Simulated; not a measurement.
# Cl3V, a composed functional: a self-consistent calculation at fixed positions

Program: an electronic-structure code (development build), plane waves with its own PAW datasets. The cell is a known structure type with other elements put in, at an estimated volume. It was generated, and needn't be a real material.

## Input

Lengths are in Å, energies in eV and positions fractional. Keys for the starting density, mixing and convergence are left out.

```yaml
crystal:
  lattice:
    - [3.418748, 0.0, 0.0]
    - [-1.709374, 2.960725, 0.0]
    - [0.0, 0.0, 8.372244]
  atoms:
    - { symbol: Cl, position: [0.0, 0.0, 0.0] }
    - { symbol: Cl, position: [0.33333, 0.66667, 0.33333] }
    - { symbol: Cl, position: [0.66667, 0.33333, 0.66667] }
    - { symbol: V, position: [0.0, 0.0, 0.5], spin: 2.0 }
kpoints:
  mp_grid: { grid: [4, 4, 1], shift: [0, 0, 0] }
magnetization:
  spin_polarized: true
scf:
  occupations: { method: fermi_dirac }
hamiltonian:
  pseudopotentials: { kind: paw }
  xc:
    exchange: pbe
    correlation: pbe
    exx: { coeff: 0.214, omega: 0.265 }
basis:
  ecutwfc: 420
```

## Result

The hybrid ran on the mesh above. Its free energy and density were then corrected to a 6×6×2 mesh, by adding the change that a PBE run showed between the two meshes.

- Free energy: -6155.0949 eV per cell, -1538.7737 eV per atom (its zero depends on the PAW datasets)
- Valence electrons: 34
- Spin: collinear
- Total spin moment of the cell: about 2.0 μB

Electrons near each atom are the smooth valence density's integral over a sphere (radii in Å: Cl 1.28, V 1.40). The spheres may overlap, only waves up to 11 Å⁻¹ are summed, and the values aren't ionic charges. The spin moments are the program's own, from other spheres that don't overlap.

| Atom | Electrons | Spin moment, μB |
|---|---|---|
| Cl 1 | 5.94 | -0.71 |
| Cl 2 | 6.32 | 0.00 |
| Cl 3 | 6.32 | 0.00 |
| V 4 | 12.16 | 2.25 |

Long-wave Fourier components of the smooth valence density, as the integral over the cell of the density times exp(-iG·r), in electrons:

| h k l | d, Å | Re | Im |
|---|---|---|---|
| 0 0 1 | 8.372 | -11.9 | 0.00 |
| 0 0 2 | 4.186 | 10.1 | 0.00 |
| 0 1 0 | 2.961 | 8.24 | 0.00 |
| 1 0 0 | 2.961 | 8.24 | 0.00 |
| 1 -1 0 | 2.961 | 8.21 | 0.00 |
| 0 1 1 | 2.791 | 1.46 | 0.00 |
| 0 1 -1 | 2.791 | -7.89 | 0.00 |
| 1 0 1 | 2.791 | -7.89 | 0.00 |
| 1 0 -1 | 2.791 | 1.46 | 0.00 |
| 1 -1 1 | 2.791 | 1.48 | 0.00 |
| 1 -1 -1 | 2.791 | -7.85 | 0.00 |
| 0 0 3 | 2.791 | 1.27 | 0.00 |
| 0 1 2 | 2.417 | 6.83 | 0.00 |
| 0 1 -2 | 2.417 | 14.1 | 0.00 |

This state isn't known to be the ground state. The atoms' spin moments are those before the correction to the finer mesh.
